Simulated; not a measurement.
# In3Ho, PBE: a self-consistent calculation at fixed positions

Program: an electronic-structure code (development build), plane waves with its own PAW datasets. The cell is disordered. It was generated, and needn't be a real material.

## Input

Lengths are in Å, energies in eV and positions fractional. Keys for the starting density, mixing and convergence are left out.

```yaml
crystal:
  lattice:
    - [4.238443, 0.980318, -0.576372]
    - [0.078742, 5.401149, -0.099534]
    - [-0.416925, 0.019875, 4.781081]
  atoms:
    - { symbol: In, position: [0.913821, 0.968857, 0.765992] }
    - { symbol: In, position: [0.494039, 0.601233, 0.730151] }
    - { symbol: In, position: [0.853254, 0.618992, 0.300778] }
    - { symbol: Ho, position: [0.443923, 0.193373, 0.178092] }
kpoints:
  mp_grid: { grid: [4, 4, 4], shift: [0.0, 0.0, 0.5] }
magnetization:
  spin_polarized: false
scf:
  occupations: { method: fermi_dirac }
  lower_state_search: "off"
hamiltonian:
  pseudopotentials: { kind: paw }
  xc: pbe
basis:
  ecutwfc: 420
```

## Result

- Free energy: -28110.9861 eV per cell, -7027.7465 eV per atom (its zero depends on the PAW datasets)
- Energy extrapolated to zero smearing: -28110.6296 eV per cell
- Valence electrons: 60
- k-points at the start of the run: 32
- Spin: not polarised

Electrons near each atom are the smooth valence density's integral over a sphere (radii in Å: In 1.40, Ho 1.40). The spheres may overlap, only waves up to 11 Å⁻¹ are summed, and the values aren't ionic charges.

| Atom | Electrons |
|---|---|
| In 1 | 11.55 |
| In 2 | 11.54 |
| In 3 | 11.58 |
| Ho 4 | 18.95 |

Long-wave Fourier components of the smooth valence density, as its integral over the cell times exp(-iG·r), in electrons:

| h k l | d, Å | Re | Im |
|---|---|---|---|
| 0 1 0 | 5.241 | 0.25 | -1.03 |
| 0 0 1 | 4.685 | 4.02 | -4.83 |
| 1 0 0 | 4.159 | -10.8 | 6.58 |
| 1 1 0 | 3.727 | -4.77 | 11.1 |
| 0 1 1 | 3.560 | -7.82 | -5.59 |
| 1 0 -1 | 3.510 | -3.76 | -10.4 |
| 0 1 -1 | 3.429 | 19.4 | -11.1 |
| 1 1 -1 | 3.188 | -9.22 | -21.9 |
| 1 -1 0 | 2.931 | 13.4 | -13.5 |
| 1 0 1 | 2.822 | -7.19 | 2.54 |
| 1 -1 -1 | 2.705 | 24.0 | -14.8 |
| 1 1 1 | 2.705 | 5.15 | 29.9 |
| 0 2 0 | 2.621 | -0.73 | -18.3 |
| 1 2 0 | 2.508 | 12.7 | 18.0 |

This state isn't known to be the ground state.
